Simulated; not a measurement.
# Li2Br2, r2SCAN: a self-consistent calculation at fixed positions

Program: an electronic-structure code (development build), plane waves with its own PAW datasets. The cell is strained, with displaced atoms. It was generated, and needn't be a real material.

## Input

Lengths are in Å, energies in eV and positions fractional. Keys for the starting density, mixing and convergence are left out.

```yaml
crystal:
  lattice:
    - [-2.746323, 5.24046, 2.580276]
    - [2.739937, -0.001665, 2.577219]
    - [2.790499, 2.668431, -0.052227]
  atoms:
    - { symbol: Li, position: [0.995565, 0.001915, 0.996008] }
    - { symbol: Li, position: [0.506277, 0.494232, 0.010102] }
    - { symbol: Br, position: [0.261178, 0.741601, 0.51569] }
    - { symbol: Br, position: [0.757826, 0.247461, 0.511612] }
kpoints:
  mp_grid: { grid: [3, 6, 6], shift: [0.0, 0.5, 0.5] }
magnetization:
  spin_polarized: false
scf:
  occupations: { method: fermi_dirac }
  lower_state_search: "off"
hamiltonian:
  pseudopotentials: { kind: paw }
  xc: r2scan
basis:
  ecutwfc: 500
```

## Result

- Free energy: -6002.8414 eV per cell, -1500.7103 eV per atom (its zero depends on the PAW datasets)
- Energy extrapolated to zero smearing: -6002.8414 eV per cell
- Valence electrons: 20
- k-points at the start of the run: 54
- Spin: not polarised

Electrons near each atom are the smooth valence density's integral over a sphere (radii in Å: Li 1.40, Br 1.40). The spheres may overlap, only waves up to 11 Å⁻¹ are summed, and the values aren't ionic charges.

| Atom | Electrons |
|---|---|
| Li 1 | 2.66 |
| Li 2 | 2.67 |
| Br 3 | 6.20 |
| Br 4 | 6.21 |

Long-wave Fourier components of the smooth valence density, as the integral over the cell of the density times exp(-iG·r), in electrons:

| h k l | d, Å | Re | Im |
|---|---|---|---|
| 1 0 0 | 6.128 | -0.12 | 0.16 |
| 0 1 1 | 3.294 | 0.04 | 0.08 |
| 1 0 1 | 3.235 | 0.16 | 0.27 |
| 0 1 0 | 3.156 | -0.12 | -0.10 |
| 0 0 1 | 3.141 | -2.60 | 0.48 |
| 1 -1 0 | 3.064 | -2.36 | 0.52 |
| 2 0 0 | 3.064 | -2.35 | 0.70 |
| 1 1 1 | 3.058 | -2.33 | 0.64 |
| 1 -1 -1 | 2.766 | 8.41 | -0.04 |
| 2 0 1 | 2.644 | 7.67 | -0.99 |
| 1 1 0 | 2.603 | 7.58 | -0.08 |
| 1 0 -1 | 2.497 | -0.01 | -0.04 |
| 2 -1 0 | 2.456 | 0.15 | 0.28 |
| 2 1 1 | 2.391 | 0.05 | 0.28 |

This state isn't known to be the ground state.
